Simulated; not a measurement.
# Sr4Se4, r2SCAN: a self-consistent calculation at fixed positions

Program: an electronic-structure code (development build), plane waves with its own PAW datasets. The cell is strained, with displaced atoms. It was generated, and needn't be a real material.

## Input

Lengths are in Å, energies in eV and positions fractional. Keys for the starting density, mixing and convergence are left out.

```yaml
crystal:
  lattice:
    - [-6.357307, 0.026926, -0.100079]
    - [0.100079, -0.049495, 6.317418]
    - [3.201767, 6.291195, 3.159254]
  atoms:
    - { symbol: Sr, position: [0.976959, 0.002025, 0.031593] }
    - { symbol: Sr, position: [0.472119, 0.503917, 0.004365] }
    - { symbol: Sr, position: [0.773537, 0.726823, 0.4981] }
    - { symbol: Sr, position: [0.225292, 0.308791, 0.48458] }
    - { symbol: Se, position: [0.719672, 0.30286, 0.472666] }
    - { symbol: Se, position: [0.228169, 0.7261, 0.533357] }
    - { symbol: Se, position: [0.972098, 0.527705, 0.988345] }
    - { symbol: Se, position: [0.542797, 0.024851, 0.986521] }
kpoints:
  mp_grid: { grid: [3, 3, 3], shift: [0.5, 0.5, 0.5] }
magnetization:
  spin_polarized: false
scf:
  occupations: { method: fermi_dirac }
  lower_state_search: "off"
hamiltonian:
  pseudopotentials: { kind: paw }
  xc: r2scan
basis:
  ecutwfc: 500
```

## Result

- Free energy: -36150.3707 eV per cell, -4518.7963 eV per atom (its zero depends on the PAW datasets)
- Energy extrapolated to zero smearing: -36150.3707 eV per cell
- Valence electrons: 104
- k-points at the start of the run: 14
- Spin: not polarised

Electrons near each atom are the smooth valence density's integral over a sphere (radii in Å: Sr 1.40, Se 1.40). The spheres may overlap, only waves up to 11 Å⁻¹ are summed, and the values aren't ionic charges.

| Atom | Electrons |
|---|---|
| Sr 1 | 8.07 |
| Sr 2 | 8.02 |
| Sr 3 | 8.08 |
| Sr 4 | 8.03 |
| Se 5 | 15.16 |
| Se 6 | 15.20 |
| Se 7 | 15.12 |
| Se 8 | 15.18 |

Long-wave Fourier components of the smooth valence density, as the integral over the cell of the density times exp(-iG·r), in electrons:

| h k l | d, Å | Re | Im |
|---|---|---|---|
| 0 0 1 | 6.329 | 0.33 | 0.23 |
| 1 0 0 | 5.698 | 1.85 | 6.08 |
| 0 1 0 | 5.686 | -10.7 | 1.42 |
| 1 0 -1 | 5.661 | -5.79 | 6.72 |
| 0 1 1 | 5.616 | 4.55 | -1.10 |
| 1 -1 -1 | 4.551 | 0.00 | 9.40 |
| 1 1 0 | 4.410 | 0.53 | 10.7 |
| 1 -1 0 | 3.725 | -25.6 | -5.67 |
| 1 -1 -2 | 3.666 | -26.4 | -1.64 |
| 1 1 -1 | 3.627 | -23.6 | 5.84 |
| 1 1 1 | 3.610 | -25.9 | 1.57 |
| 0 1 -1 | 3.533 | 13.3 | -0.25 |
| 1 0 1 | 3.528 | 2.94 | 4.70 |
| 1 0 -2 | 3.502 | 9.46 | 8.63 |

This state isn't known to be the ground state.
